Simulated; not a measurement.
# DyN6, r2SCAN: a self-consistent calculation at fixed positions

Program: an electronic-structure code (development build), plane waves with its own PAW datasets. The system is an isolated atom, molecule or cluster in a periodic box.

## Input

Lengths are in Å, energies in eV and positions fractional. Keys for the starting density, mixing and convergence are left out.

```yaml
crystal:
  lattice:
    - [14.284117, 0.0, 0.0]
    - [0.0, 14.319155, 0.0]
    - [0.0, 0.0, 15.293297]
  atoms:
    - { symbol: Dy, position: [0.497790874, 0.494200512, 0.495228042] }
    - { symbol: "N", position: [0.597020512, 0.392032916, 0.451206218] }
    - { symbol: "N", position: [0.472385473, 0.533893311, 0.3632181] }
    - { symbol: "N", position: [0.397677046, 0.612071902, 0.539266807] }
    - { symbol: "N", position: [0.52990918, 0.473110152, 0.6367819] }
    - { symbol: "N", position: [0.611120355, 0.600535876, 0.492744694] }
    - { symbol: "N", position: [0.388879645, 0.387928098, 0.500218393] }
kpoints:
  mp_grid: { grid: [1, 1, 1], shift: [0.0, 0.0, 0.0] }
magnetization:
  spin_polarized: false
scf:
  occupations: { method: fermi_dirac }
  lower_state_search: standard
hamiltonian:
  pseudopotentials: { kind: paw }
  xc: r2scan
basis:
  ecutwfc: 500
```

## Result

- Free energy: -12891.1568 eV per cell, -1841.5938 eV per atom (its zero depends on the PAW datasets)
- Energy extrapolated to zero smearing: -12890.9143 eV per cell
- Valence electrons: 50
- k-points at the start of the run: 1
- Spin: not polarised

Electrons near each atom are the smooth valence density's integral over a sphere (radii in Å: Dy 1.40, N 1.02). The spheres may overlap, only waves up to 11 Å⁻¹ are summed, and the values aren't ionic charges.

| Atom | Electrons |
|---|---|
| Dy 1 | 18.44 |
| N 2 | 4.20 |
| N 3 | 4.21 |
| N 4 | 4.12 |
| N 5 | 4.16 |
| N 6 | 4.15 |
| N 7 | 4.19 |

Long-wave Fourier components of the smooth valence density, as its integral over the cell times exp(-iG·r), in electrons:

| h k l | d, Å | Re | Im |
|---|---|---|---|
| 0 0 1 | 15.293 | -45.1 | -1.09 |
| 0 1 0 | 14.319 | -44.3 | -0.68 |
| 1 0 0 | 14.284 | -44.5 | -0.33 |
| 0 1 1 | 10.453 | 39.6 | 1.64 |
| 0 1 -1 | 10.453 | 40.0 | -0.26 |
| 1 0 1 | 10.439 | 40.4 | 1.38 |
| 1 0 -1 | 10.439 | 39.6 | -0.61 |
| 1 1 0 | 10.113 | 40.0 | 0.77 |
| 1 -1 0 | 10.113 | 39.8 | -0.58 |
| 1 1 1 | 8.435 | -35.6 | -1.73 |
| 1 1 -1 | 8.435 | -35.4 | 0.03 |
| 1 -1 1 | 8.435 | -35.8 | -0.33 |
| 1 -1 -1 | 8.435 | -35.9 | 1.41 |
| 0 0 2 | 7.647 | 34.0 | 1.99 |

This state isn't known to be the ground state.
